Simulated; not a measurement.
# VF6Cs2Mo, r2SCAN: a self-consistent calculation at fixed positions

Program: an electronic-structure code (development build), plane waves with its own PAW datasets. The cell is a slab in vacuum. It was generated, and needn't be a real material.

## Input

Lengths are in Å, energies in eV and positions fractional. Keys for the starting density, mixing and convergence are left out.

```yaml
crystal:
  lattice:
    - [6.379585, 0.0, 0.0]
    - [3.212443, 5.474114, 0.0]
    - [0.0, 0.0, 21.15165521]
  atoms:
    - { symbol: V, position: [0.201764, 0.214438, 0.53006267], spin: 2.0 }
    - { symbol: F, position: [0.072808, 0.471379, 0.5849431] }
    - { symbol: F, position: [0.472432, 0.122201, 0.58947541] }
    - { symbol: F, position: [0.37098, 0.913357, 0.47097082] }
    - { symbol: F, position: [0.89909, 0.379651, 0.48555106] }
    - { symbol: F, position: [0.296127, 0.373578, 0.4897492] }
    - { symbol: F, position: [0.044134, 0.11806, 0.56727715] }
    - { symbol: Cs, position: [0.498874, 0.556262, 0.5981402] }
    - { symbol: Cs, position: [0.884369, 0.892647, 0.47317796] }
    - { symbol: Mo, position: [0.518402, 0.56923, 0.4018598], spin: 2.0 }
kpoints:
  mp_grid: { grid: [3, 4, 1], shift: [0.5, 0.0, 0.0] }
magnetization:
  spin_polarized: true
scf:
  occupations: { method: fermi_dirac }
hamiltonian:
  pseudopotentials: { kind: paw }
  xc: r2scan
efield:
  axis: 3
  dipole_correction: true
basis:
  ecutwfc: 500
```

## Result

- Free energy: -24119.4203 eV per cell, -2411.9420 eV per atom (its zero depends on the PAW datasets)
- Energy extrapolated to zero smearing: -24119.3620 eV per cell
- Valence electrons: 87
- k-points at the start of the run: 7
- Spin: collinear
- Total spin moment of the cell: about 7.0 μB

Electrons near each atom are the smooth valence density's integral over a sphere (radii in Å: V 1.40, F 0.96, Cs 1.40, Mo 1.40). The spheres may overlap, only waves up to 11 Å⁻¹ are summed, and the values aren't ionic charges. The spin moments are the program's own, from other spheres that don't overlap.

| Atom | Electrons | Spin moment, μB |
|---|---|---|
| V 1 | 14.87 | 0.88 |
| F 2 | 6.77 | 0.02 |
| F 3 | 6.73 | 0.01 |
| F 4 | 6.72 | 0.04 |
| F 5 | 6.75 | 0.03 |
| F 6 | 6.86 | 0.00 |
| F 7 | 6.88 | -0.01 |
| Cs 8 | 6.68 | 0.00 |
| Cs 9 | 6.69 | 0.02 |
| Mo 10 | 12.21 | 3.13 |

Long-wave Fourier components of the smooth valence density, as its integral over the cell times exp(-iG·r), in electrons:

| h k l | d, Å | Re | Im |
|---|---|---|---|
| 0 0 1 | 21.152 | -78.7 | 5.78 |
| 0 0 2 | 10.576 | 57.1 | -9.95 |
| 0 0 3 | 7.051 | -30.5 | 11.3 |
| 1 1 0 | 5.522 | -7.12 | -14.7 |
| 1 0 0 | 5.502 | -5.02 | -18.0 |
| 0 1 0 | 5.474 | -9.62 | -15.9 |
| 1 1 1 | 5.343 | 6.12 | 4.83 |
| 1 1 -1 | 5.343 | 10.7 | 21.9 |
| 1 0 1 | 5.325 | 7.42 | 22.7 |
| 1 0 -1 | 5.325 | -3.09 | 11.8 |
| 0 1 1 | 5.300 | 15.9 | 19.0 |
| 0 1 -1 | 5.300 | -1.92 | 12.5 |
| 0 0 4 | 5.288 | 7.79 | -9.23 |
| 1 1 2 | 4.895 | -7.99 | 4.29 |

This state isn't known to be the ground state.
